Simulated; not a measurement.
# Nb2P2S2, PBE0: a self-consistent calculation at fixed positions

Program: an electronic-structure code (development build), plane waves with its own PAW datasets. The cell is strained, with displaced atoms. It was generated, and needn't be a real material.

## Input

Lengths are in Å, energies in eV and positions fractional. Keys for the starting density, mixing and convergence are left out.

```yaml
crystal:
  lattice:
    - [0.046468, 0.081847, 4.756539]
    - [3.522666, 0.035077, 0.033811]
    - [1.798703, 5.939129, -2.258471]
  atoms:
    - { symbol: Nb, position: [0.593502, 0.875979, 0.24077], spin: 1.0 }
    - { symbol: Nb, position: [0.407163, 0.131161, 0.749859], spin: -1.0 }
    - { symbol: P, position: [0.206148, 0.539332, 0.999052] }
    - { symbol: P, position: [0.739798, 0.496274, 0.990909] }
    - { symbol: S, position: [0.207361, 0.782131, 0.416555] }
    - { symbol: S, position: [0.778303, 0.212636, 0.574035] }
kpoints:
  mp_grid: { grid: [2, 3, 2], shift: [0, 0, 0] }
magnetization:
  spin_polarized: true
scf:
  occupations: { method: fermi_dirac }
hamiltonian:
  pseudopotentials: { kind: paw }
  xc: pbe0
basis:
  ecutwfc: 420
```

## Result

The hybrid ran on the mesh above. Its free energy and density were then corrected to a 4×5×3 mesh, by adding the change that a PBE run showed between the two meshes.

- Free energy: -12431.0434 eV per cell, -2071.8406 eV per atom (its zero depends on the PAW datasets)
- Valence electrons: 48
- k-points at the start of the run: 8
- Spin: collinear
- Total spin moment of the cell: about -0.2 μB

Electrons near each atom are the smooth valence density's integral over a sphere (radii in Å: Nb 1.40, P 1.39, S 1.32). The spheres may overlap, only waves up to 11 Å⁻¹ are summed, and the values aren't ionic charges. The spin moments are the program's own, from other spheres that don't overlap.

| Atom | Electrons | Spin moment, μB |
|---|---|---|
| Nb 1 | 11.32 | -0.04 |
| Nb 2 | 11.38 | -0.06 |
| P 3 | 4.78 | 0.00 |
| P 4 | 4.98 | 0.00 |
| S 5 | 5.46 | -0.01 |
| S 6 | 5.48 | -0.01 |

Long-wave Fourier components of the smooth valence density, as its integral over the cell times exp(-iG·r), in electrons:

| h k l | d, Å | Re | Im |
|---|---|---|---|
| 0 0 1 | 5.959 | -0.26 | 0.01 |
| 1 0 0 | 4.468 | -13.2 | 0.21 |
| 1 0 -1 | 4.364 | -7.68 | 0.49 |
| 0 1 1 | 3.395 | 8.62 | 0.53 |
| 0 1 0 | 3.359 | 7.55 | 0.27 |
| 1 0 1 | 3.101 | 3.73 | -0.02 |
| 1 0 -2 | 2.998 | 7.44 | -0.55 |
| 0 0 2 | 2.979 | -6.84 | -0.40 |
| 1 1 0 | 2.856 | -7.47 | 0.59 |
| 1 -1 -1 | 2.805 | -8.41 | -0.06 |
| 0 1 2 | 2.661 | -12.8 | -0.36 |
| 1 1 1 | 2.613 | -6.17 | -0.35 |
| 0 1 -1 | 2.610 | -12.6 | 0.78 |
| 1 -1 0 | 2.542 | -5.93 | -0.29 |

This state isn't known to be the ground state.
